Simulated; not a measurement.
# Tl2Gd4, LDA: a self-consistent calculation at fixed positions

Program: an electronic-structure code (development build), plane waves with its own PAW datasets. The cell matches entry 1522647 of the Crystallography Open Database, at 0.996 times its volume per atom.

## Input

Lengths are in Å, energies in eV and positions fractional. Keys for the starting density, mixing and convergence are left out.

```yaml
crystal:
  lattice:
    - [2.695946, 4.669514, 0.0]
    - [-2.695946, 4.669514, 0.0]
    - [0.0, 0.0, 6.726132]
  atoms:
    - { symbol: Tl, position: [0.3333, 0.3334, 0.25] }
    - { symbol: Tl, position: [0.6666, 0.6667, 0.75] }
    - { symbol: Gd, position: [0.3333, 0.3334, 0.75] }
    - { symbol: Gd, position: [0.6666, 0.6667, 0.25] }
    - { symbol: Gd, position: [0.0, 0.0, 0.0] }
    - { symbol: Gd, position: [0.0, 0.0, 0.5] }
kpoints:
  mp_grid: { grid: [4, 4, 3], shift: [0.0, 0.0, 0.5] }
magnetization:
  spin_polarized: false
scf:
  occupations: { method: fermi_dirac, width: 0.0107 }
  lower_state_search: "off"
hamiltonian:
  pseudopotentials: { kind: paw }
  xc: lda
basis:
  ecutwfc: 420
```

## Result

- Free energy: -58774.7506 eV per cell, -9795.7918 eV per atom (its zero depends on the PAW datasets)
- Energy extrapolated to zero smearing: -58774.7063 eV per cell
- Valence electrons: 98
- k-points at the start of the run: 14
- Spin: not polarised

Electrons near each atom are the smooth valence density's integral over a sphere (radii in Å: Tl 1.40, Gd 1.40). The spheres may overlap, only waves up to 11 Å⁻¹ are summed, and the values aren't ionic charges.

| Atom | Electrons |
|---|---|
| Tl 1 | 11.47 |
| Tl 2 | 11.47 |
| Gd 3 | 15.91 |
| Gd 4 | 15.91 |
| Gd 5 | 15.89 |
| Gd 6 | 15.89 |

Long-wave Fourier components of the smooth valence density, as its integral over the cell times exp(-iG·r), in electrons:

| h k l | d, Å | Re | Im |
|---|---|---|---|
| 0 1 0 | 4.670 | 4.09 | 0.01 |
| 1 0 0 | 4.670 | 4.09 | -0.01 |
| 1 1 0 | 4.670 | 4.11 | 0.00 |
| 0 1 1 | 3.836 | 6.70 | 0.00 |
| 0 1 -1 | 3.836 | -6.70 | 0.00 |
| 1 0 1 | 3.836 | 6.70 | 0.00 |
| 1 0 -1 | 3.836 | -6.70 | 0.00 |
| 1 1 1 | 3.836 | -6.70 | 0.00 |
| 1 1 -1 | 3.836 | 6.70 | 0.00 |
| 0 0 2 | 3.363 | -15.6 | 0.00 |
| 0 1 2 | 2.729 | 35.1 | 0.00 |
| 0 1 -2 | 2.729 | 35.1 | 0.00 |
| 1 0 2 | 2.729 | 35.1 | 0.00 |
| 1 0 -2 | 2.729 | 35.1 | 0.00 |

This state isn't known to be the ground state.
